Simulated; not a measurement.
# Co8Lu4, a composed functional +U: a self-consistent calculation at fixed positions

Program: an electronic-structure code (development build), plane waves with its own PAW datasets. The cell is a known structure type with other elements put in, at an estimated volume. It was generated, and needn't be a real material.

## Input

Lengths are in Å, energies in eV and positions fractional. Keys for the starting density, mixing and convergence are left out.

```yaml
crystal:
  lattice:
    - [5.188512, 0.0, 0.0]
    - [-2.594256, 4.493383, 0.0]
    - [0.0, 0.0, 8.45754]
  atoms:
    - { symbol: Co, position: [0.0, 0.0, 0.0] }
    - { symbol: Co, position: [0.0, 0.0, 0.5] }
    - { symbol: Lu, position: [0.3333, 0.6667, 0.063] }
    - { symbol: Lu, position: [0.6666, 0.3333, 0.563] }
    - { symbol: Lu, position: [0.3333, 0.6667, 0.437] }
    - { symbol: Lu, position: [0.6667, 0.3334, 0.937] }
    - { symbol: Co, position: [0.833, 0.666, 0.25] }
    - { symbol: Co, position: [0.167, 0.833, 0.75] }
    - { symbol: Co, position: [0.334, 0.167, 0.25] }
    - { symbol: Co, position: [0.167, 0.334, 0.75] }
    - { symbol: Co, position: [0.833, 0.167, 0.25] }
    - { symbol: Co, position: [0.666, 0.833, 0.75] }
kpoints:
  mp_grid: { grid: [4, 4, 2], shift: [0.0, 0.0, 0.5] }
magnetization:
  spin_polarized: false
scf:
  occupations: { method: fermi_dirac }
  lower_state_search: "off"
hamiltonian:
  pseudopotentials: { kind: paw }
  xc: { exchange: rpbe, correlation: lda }
  hubbard:
    projectors: all-electron-ortho-atomic
    sites: [{ species: Co, l: d, u_eff: 6.92 }]
basis:
  ecutwfc: 420
```

## Result

- Free energy: -100554.1196 eV per cell, -8379.5100 eV per atom (its zero depends on the PAW datasets)
- Energy extrapolated to zero smearing: -100553.9137 eV per cell
- Valence electrons: 236
- k-points at the start of the run: 10
- Spin: not polarised

Electrons near each atom are the smooth valence density's integral over a sphere (radii in Å: Co 1.39, Lu 1.40). The spheres may overlap, only waves up to 11 Å⁻¹ are summed, and the values aren't ionic charges.

| Atom | Electrons |
|---|---|
| Co 1 | 16.71 |
| Co 2 | 16.71 |
| Lu 3 | 22.95 |
| Lu 4 | 22.95 |
| Lu 5 | 22.95 |
| Lu 6 | 22.95 |
| Co 7 | 16.60 |
| Co 8 | 16.60 |
| Co 9 | 16.60 |
| Co 10 | 16.60 |
| Co 11 | 16.60 |
| Co 12 | 16.60 |

Eigenvalues of the Hubbard occupation matrices (for one spin):

- Co 1 3d: 0.64 0.64 0.92 0.92 0.95
- Co 2 3d: 0.64 0.64 0.92 0.92 0.95
- Co 7 3d: 0.14 0.91 0.95 0.96 0.98
- Co 8 3d: 0.14 0.91 0.95 0.96 0.98
- Co 9 3d: 0.14 0.91 0.95 0.96 0.98
- Co 10 3d: 0.14 0.91 0.95 0.96 0.98
- Co 11 3d: 0.14 0.91 0.95 0.96 0.98
- Co 12 3d: 0.14 0.91 0.95 0.96 0.98

Long-wave Fourier components of the smooth valence density, as the integral over the cell of the density times exp(-iG·r), in electrons:

| h k l | d, Å | Re | Im |
|---|---|---|---|
| 1 -1 0 | 4.493 | 2.94 | -0.01 |
| 0 1 0 | 4.493 | 2.95 | 0.01 |
| 1 0 0 | 4.493 | 2.95 | -0.01 |
| 0 0 2 | 4.229 | -0.84 | 0.00 |
| 1 -1 1 | 3.968 | 1.51 | 0.01 |
| 1 -1 -1 | 3.968 | -1.51 | -0.01 |
| 0 1 1 | 3.968 | 1.50 | 0.00 |
| 0 1 -1 | 3.968 | -1.52 | 0.01 |
| 1 0 1 | 3.968 | -1.50 | 0.00 |
| 1 0 -1 | 3.968 | 1.52 | 0.01 |
| 1 -1 2 | 3.079 | -11.2 | -0.01 |
| 1 -1 -2 | 3.079 | -11.2 | -0.01 |
| 0 1 2 | 3.079 | -11.2 | 0.00 |
| 0 1 -2 | 3.079 | -11.2 | 0.01 |

A later search on this cell and these settings reached a lower state, so the state above isn't the ground state. Spin polarisation was switched off, and a magnetic state may lie much lower.
